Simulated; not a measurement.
# CaCuO2, a composed functional: a self-consistent calculation at fixed positions

Program: an electronic-structure code (development build), plane waves with its own PAW datasets. The cell is a known structure type with other elements put in, at an estimated volume. It was generated, and needn't be a real material.

## Input

Lengths are in Å, energies in eV and positions fractional. Keys for the starting density, mixing and convergence are left out.

```yaml
crystal:
  lattice:
    - [3.923336, 0.0, 0.0]
    - [0.0, 3.923336, 0.0]
    - [0.0, 0.0, 3.382389]
  atoms:
    - { symbol: Ca, position: [0.5, 0.5, 0.5] }
    - { symbol: Cu, position: [0.0, 0.0, 0.0], spin: 1.0 }
    - { symbol: O, position: [0.5, 0.0, 0.0] }
    - { symbol: O, position: [0.0, 0.5, 0.0] }
kpoints:
  mp_grid: { grid: [3, 3, 3], shift: [0, 0, 0] }
magnetization:
  spin_polarized: true
scf:
  occupations: { method: fermi_dirac }
hamiltonian:
  pseudopotentials: { kind: paw }
  xc: { exchange: pbe, correlation: pbe, exx: { coeff: 0.106 } }
basis:
  ecutwfc: 420
```

## Result

The hybrid ran on the mesh above. Its free energy and density were then corrected to a 5×5×5 mesh, by adding the change that a PBE run showed between the two meshes.

- Free energy: -9578.6707 eV per cell, -2394.6677 eV per atom (its zero depends on the PAW datasets)
- Valence electrons: 41
- k-points at the start of the run: 6
- Spin: collinear
- Total spin moment of the cell: about -0.1 μB

Electrons near each atom are the smooth valence density's integral over a sphere (radii in Å: Ca 1.40, Cu 1.40, O 0.95). The spheres may overlap, only waves up to 11 Å⁻¹ are summed, and the values aren't ionic charges. The spin moments are the program's own, from other spheres that don't overlap.

| Atom | Electrons | Spin moment, μB |
|---|---|---|
| Ca 1 | 8.40 | 0.00 |
| Cu 2 | 19.03 | -0.09 |
| O 3 | 5.65 | -0.01 |
| O 4 | 5.65 | -0.01 |

Long-wave Fourier components of the smooth valence density, as its integral over the cell times exp(-iG·r), in electrons:

| h k l | d, Å | Re | Im |
|---|---|---|---|
| 0 1 0 | 3.923 | 9.11 | 0.00 |
| 1 0 0 | 3.923 | 9.11 | 0.00 |
| 0 0 1 | 3.382 | 18.7 | 0.00 |
| 1 1 0 | 2.774 | 10.6 | 0.00 |
| 1 -1 0 | 2.774 | 10.6 | 0.00 |
| 0 1 1 | 2.562 | 18.2 | 0.00 |
| 0 1 -1 | 2.562 | 18.2 | 0.00 |
| 1 0 1 | 2.562 | 18.2 | 0.00 |
| 1 0 -1 | 2.562 | 18.2 | 0.00 |
| 1 1 1 | 2.145 | 1.47 | 0.00 |
| 1 1 -1 | 2.145 | 1.47 | 0.00 |
| 1 -1 1 | 2.145 | 1.47 | 0.00 |
| 1 -1 -1 | 2.145 | 1.47 | 0.00 |
| 0 2 0 | 1.962 | 20.6 | 0.00 |

This state isn't known to be the ground state.
